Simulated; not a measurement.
# Fe2Li2As2, PBE: a self-consistent calculation at fixed positions

Program: an electronic-structure code (development build), plane waves with its own PAW datasets. The cell is strained, with displaced atoms. It was generated, and needn't be a real material.

## Input

Lengths are in Å, energies in eV and positions fractional. Keys for the starting density, mixing and convergence are left out.

```yaml
crystal:
  lattice:
    - [3.798828, -0.032916, 0.006785]
    - [-0.032916, 3.73483, 0.006748]
    - [0.011408, 0.011347, 6.394174]
  atoms:
    - { symbol: Fe, position: [0.015845, 0.983188, 0.007604] }
    - { symbol: Fe, position: [0.496113, 0.514738, 0.975033] }
    - { symbol: Li, position: [0.526122, 0.914815, 0.775472] }
    - { symbol: Li, position: [0.011815, 0.418251, 0.266408] }
    - { symbol: As, position: [0.565769, 0.992102, 0.243572] }
    - { symbol: As, position: [0.927666, 0.487772, 0.747911] }
kpoints:
  mp_grid: { grid: [5, 5, 3], shift: [0.0, 0.5, 0.5] }
magnetization:
  spin_polarized: false
scf:
  occupations: { method: fermi_dirac }
  lower_state_search: "off"
hamiltonian:
  pseudopotentials: { kind: paw }
  xc: pbe
basis:
  ecutwfc: 420
```

## Result

- Free energy: -19082.8556 eV per cell, -3180.4759 eV per atom (its zero depends on the PAW datasets)
- Energy extrapolated to zero smearing: -19082.7684 eV per cell
- Valence electrons: 68
- k-points at the start of the run: 38
- Spin: not polarised

Electrons near each atom are the smooth valence density's integral over a sphere (radii in Å: Fe 1.40, Li 1.40, As 1.40). The spheres may overlap, only waves up to 11 Å⁻¹ are summed, and the values aren't ionic charges.

| Atom | Electrons |
|---|---|
| Fe 1 | 16.02 |
| Fe 2 | 16.13 |
| Li 3 | 3.84 |
| Li 4 | 3.12 |
| As 5 | 14.24 |
| As 6 | 14.33 |

Long-wave Fourier components of the smooth valence density, as its integral over the cell times exp(-iG·r), in electrons:

| h k l | d, Å | Re | Im |
|---|---|---|---|
| 0 0 1 | 6.394 | 29.9 | 1.61 |
| 1 0 0 | 3.798 | -0.25 | 8.31 |
| 0 1 0 | 3.734 | -0.01 | 2.28 |
| 1 0 1 | 3.271 | -1.85 | 11.6 |
| 1 0 -1 | 3.260 | -0.09 | -14.1 |
| 0 1 1 | 3.230 | 0.35 | -17.5 |
| 0 1 -1 | 3.220 | 1.90 | 22.8 |
| 0 0 2 | 3.197 | -1.54 | 2.45 |
| 1 -1 0 | 2.687 | 1.39 | 1.90 |
| 1 1 0 | 2.640 | 1.49 | -3.44 |
| 1 -1 -1 | 2.477 | 12.8 | -1.51 |
| 1 -1 1 | 2.477 | 26.2 | 0.39 |
| 1 0 2 | 2.450 | 0.70 | -12.5 |
| 1 1 1 | 2.445 | 26.9 | 1.14 |

This state isn't known to be the ground state.
